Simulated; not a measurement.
# Tm3SiAg3Ga2, r2SCAN +U: a self-consistent calculation at fixed positions

Program: an electronic-structure code (development build), plane waves with its own PAW datasets. The cell is a known structure type with other elements put in, then strained and with its atoms displaced. It was generated, and needn't be a real material.

## Input

Lengths are in Å, energies in eV and positions fractional. Keys for the starting density, mixing and convergence are left out.

```yaml
crystal:
  lattice:
    - [3.590986, 6.197936, -0.00323]
    - [-3.493958, 6.141917, -0.016681]
    - [0.008196, -0.007004, 4.318586]
  atoms:
    - { symbol: Tm, position: [0.535752, 0.455487, 0.472846] }
    - { symbol: Tm, position: [0.386483, 0.017669, 0.539312] }
    - { symbol: Tm, position: [0.006252, 0.549792, 0.485035] }
    - { symbol: Si, position: [0.026129, 0.997235, 0.514284] }
    - { symbol: Ag, position: [0.208109, 0.745585, 0.001014] }
    - { symbol: Ag, position: [0.752318, 0.002271, 0.014079] }
    - { symbol: Ag, position: [0.021076, 0.230635, 0.927775] }
    - { symbol: Ga, position: [0.304927, 0.341895, 0.031235] }
    - { symbol: Ga, position: [0.6459, 0.695074, 0.976286] }
kpoints:
  mp_grid: { grid: [3, 3, 4], shift: [0.0, 0.0, 0.5] }
magnetization:
  spin_polarized: false
scf:
  occupations: { method: fermi_dirac }
hamiltonian:
  pseudopotentials: { kind: paw }
  xc: r2scan
  hubbard:
    projectors: all-electron-ortho-atomic
    sites: [{ species: Tm, l: f, u_eff: 2.79 }]
basis:
  ecutwfc: 500
```

## Result

- Free energy: -69796.9369 eV per cell, -7755.2152 eV per atom (its zero depends on the PAW datasets)
- Energy extrapolated to zero smearing: -69796.7003 eV per cell
- Valence electrons: 156
- k-points at the start of the run: 18
- Spin: not polarised

Electrons near each atom are the smooth valence density's integral over a sphere (radii in Å: Tm 1.40, Si 1.40, Ag 1.40, Ga 1.40). The spheres may overlap, only waves up to 11 Å⁻¹ are summed, and the values aren't ionic charges.

| Atom | Electrons |
|---|---|
| Tm 1 | 20.84 |
| Tm 2 | 20.96 |
| Tm 3 | 20.88 |
| Si 4 | 3.34 |
| Ag 5 | 18.24 |
| Ag 6 | 18.06 |
| Ag 7 | 18.27 |
| Ga 8 | 12.32 |
| Ga 9 | 12.09 |

Eigenvalues of the Hubbard occupation matrices (for one spin):

- Tm 1 4f: 0.34 1.00 1.00 1.00 1.00 1.00 1.00
- Tm 2 4f: 0.32 0.99 0.99 1.00 1.00 1.00 1.00
- Tm 3 4f: 0.33 0.99 0.99 1.00 1.00 1.00 1.00

Long-wave Fourier components of the smooth valence density, as its integral over the cell times exp(-iG·r), in electrons:

| h k l | d, Å | Re | Im |
|---|---|---|---|
| 1 0 0 | 6.186 | -1.60 | -13.7 |
| 1 1 0 | 6.169 | -9.59 | 0.54 |
| 0 1 0 | 6.102 | -7.59 | -0.49 |
| 0 0 1 | 4.319 | 8.58 | 4.66 |
| 2 1 0 | 3.582 | -16.3 | 4.06 |
| 1 0 1 | 3.544 | 19.8 | 9.51 |
| 1 1 -1 | 3.543 | 0.43 | 12.4 |
| 1 -1 0 | 3.542 | -2.47 | 3.98 |
| 1 0 -1 | 3.538 | 15.2 | 1.45 |
| 0 1 -1 | 3.533 | 17.5 | -5.13 |
| 1 2 0 | 3.533 | -14.3 | -0.18 |
| 1 1 1 | 3.532 | 27.2 | 3.27 |
| 0 1 1 | 3.517 | 24.1 | 12.3 |
| 2 0 0 | 3.093 | 12.5 | -5.32 |

This state isn't known to be the ground state.
